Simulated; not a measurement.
# I2Si2O2F, r2SCAN: a self-consistent calculation at fixed positions

Program: an electronic-structure code (development build), plane waves with its own PAW datasets. The cell is a crystal's, with a point defect. It was generated, and needn't be a real material.

## Input

Lengths are in Å, energies in eV and positions fractional. Keys for the starting density, mixing and convergence are left out.

```yaml
crystal:
  lattice:
    - [3.955798, 0.004171, -0.024264]
    - [0.004171, 3.901667, -0.028385]
    - [-0.055678, -0.065134, 9.11894]
  atoms:
    - { symbol: I, position: [0.248425, 0.248319, 0.647753] }
    - { symbol: I, position: [0.75225, 0.776772, 0.349222] }
    - { symbol: Si, position: [0.276167, 0.268941, 0.205281] }
    - { symbol: Si, position: [0.760274, 0.736048, 0.806227] }
    - { symbol: O, position: [0.717598, 0.245436, 0.99814] }
    - { symbol: O, position: [0.269639, 0.765818, 0.003982] }
    - { symbol: F, position: [0.275554, 0.249595, 0.918142] }
kpoints:
  mp_grid: { grid: [5, 5, 2], shift: [0.0, 0.5, 0.5] }
magnetization:
  spin_polarized: false
scf:
  occupations: { method: fermi_dirac, width: 0.0615 }
hamiltonian:
  pseudopotentials: { kind: paw }
  xc: r2scan
total_charge: 2
basis:
  ecutwfc: 500
```

## Result

- Free energy: -18279.3815 eV per cell, -2611.3402 eV per atom (its zero depends on the PAW datasets)
- Energy extrapolated to zero smearing: -18279.3433 eV per cell
- Valence electrons: 59
- k-points at the start of the run: 25
- Spin: not polarised

Electrons near each atom are the smooth valence density's integral over a sphere (radii in Å: I 1.40, Si 1.40, O 0.95, F 0.96). The spheres may overlap, only waves up to 11 Å⁻¹ are summed, and the values aren't ionic charges.

| Atom | Electrons |
|---|---|
| I 1 | 14.74 |
| I 2 | 14.79 |
| Si 3 | 2.27 |
| Si 4 | 2.22 |
| O 5 | 5.16 |
| O 6 | 5.16 |
| F 7 | 6.48 |

Long-wave Fourier components of the smooth valence density, as its integral over the cell times exp(-iG·r), in electrons:

| h k l | d, Å | Re | Im |
|---|---|---|---|
| 0 0 1 | 9.118 | 0.90 | 2.99 |
| 0 0 2 | 4.559 | 2.56 | 5.21 |
| 1 0 0 | 3.956 | -2.42 | -5.79 |
| 0 1 0 | 3.901 | 2.48 | -5.91 |
| 1 0 -1 | 3.645 | -21.3 | -4.56 |
| 1 0 1 | 3.613 | 16.2 | -4.91 |
| 0 1 -1 | 3.606 | -19.6 | -3.17 |
| 0 1 1 | 3.568 | 18.2 | -6.02 |
| 0 0 3 | 3.039 | 26.7 | 5.89 |
| 1 0 -2 | 3.006 | 14.0 | -2.41 |
| 0 1 -2 | 2.985 | 15.0 | -4.36 |
| 1 0 2 | 2.970 | -17.4 | -3.52 |
| 0 1 2 | 2.943 | -14.5 | -1.40 |
| 1 1 0 | 2.780 | -16.8 | 2.49 |

This state isn't known to be the ground state.
